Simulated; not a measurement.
# ReO6Sr2Zn, a composed functional: a self-consistent calculation at fixed positions

Program: an electronic-structure code (development build), plane waves with its own PAW datasets. The cell matches entry 4031264 of the Crystallography Open Database, at 0.986 times its volume per atom.

## Input

Lengths are in Å, energies in eV and positions fractional. Keys for the starting density, mixing and convergence are left out.

```yaml
crystal:
  lattice:
    - [-2.77635376, 2.77635376, 3.98414354]
    - [2.77635376, -2.77635376, 3.98414354]
    - [2.77635376, 2.77635376, -3.98414354]
  atoms:
    - { symbol: Re, position: [0.5, 0.5, 0.0] }
    - { symbol: O, position: [0.257, 0.257, 0.0] }
    - { symbol: O, position: [0.743, 0.743, 0.0] }
    - { symbol: O, position: [0.2238, 0.2934, 0.5172] }
    - { symbol: O, position: [0.2934, 0.7762, 0.0696] }
    - { symbol: O, position: [0.7762, 0.7066, 0.4828] }
    - { symbol: O, position: [0.7066, 0.2238, 0.9304] }
    - { symbol: Sr, position: [0.75, 0.25, 0.5] }
    - { symbol: Sr, position: [0.25, 0.75, 0.5] }
    - { symbol: Zn, position: [0.0, 0.0, 0.0] }
kpoints:
  mp_grid: { grid: [4, 4, 5], shift: [0.5, 0.5, 0.0] }
magnetization:
  spin_polarized: false
scf:
  occupations: { method: fermi_dirac }
  lower_state_search: "off"
hamiltonian:
  pseudopotentials: { kind: paw }
  xc: { exchange: r2scan, correlation: pbesol }
basis:
  ecutwfc: 500
```

## Result

- Free energy: -24776.3112 eV per cell, -2477.6311 eV per atom (its zero depends on the PAW datasets)
- Energy extrapolated to zero smearing: -24776.2183 eV per cell
- Valence electrons: 83
- k-points at the start of the run: 40
- Spin: not polarised

Electrons near each atom are the smooth valence density's integral over a sphere (radii in Å: Re 1.40, O 0.95, Sr 1.40, Zn 1.40). The spheres may overlap, only waves up to 11 Å⁻¹ are summed, and the values aren't ionic charges.

| Atom | Electrons |
|---|---|
| Re 1 | 14.63 |
| O 2 | 5.79 |
| O 3 | 5.79 |
| O 4 | 5.80 |
| O 5 | 5.80 |
| O 6 | 5.80 |
| O 7 | 5.80 |
| Sr 8 | 8.03 |
| Sr 9 | 8.03 |
| Zn 10 | 11.76 |

Long-wave Fourier components of the smooth valence density, as its integral over the cell times exp(-iG·r), in electrons:

| h k l | d, Å | Re | Im |
|---|---|---|---|
| 0 1 0 | 4.556 | -2.60 | 0.00 |
| 0 1 -1 | 4.556 | -2.60 | 0.00 |
| 1 0 0 | 4.556 | -2.60 | 0.00 |
| 1 0 -1 | 4.556 | -2.60 | 0.00 |
| 1 1 -1 | 3.984 | 17.8 | 0.00 |
| 0 0 1 | 3.926 | 16.8 | 0.00 |
| 1 -1 0 | 3.926 | 16.8 | 0.00 |
| 0 2 -1 | 2.797 | 14.6 | 0.00 |
| 1 1 0 | 2.797 | 14.6 | 0.00 |
| 1 1 -2 | 2.797 | 14.6 | 0.00 |
| 2 0 -1 | 2.797 | 14.6 | 0.00 |
| 1 -1 1 | 2.776 | 16.9 | 0.00 |
| 1 -1 -1 | 2.776 | 16.9 | 0.00 |
| 1 2 -2 | 2.396 | 1.52 | 0.00 |

This state isn't known to be the ground state.
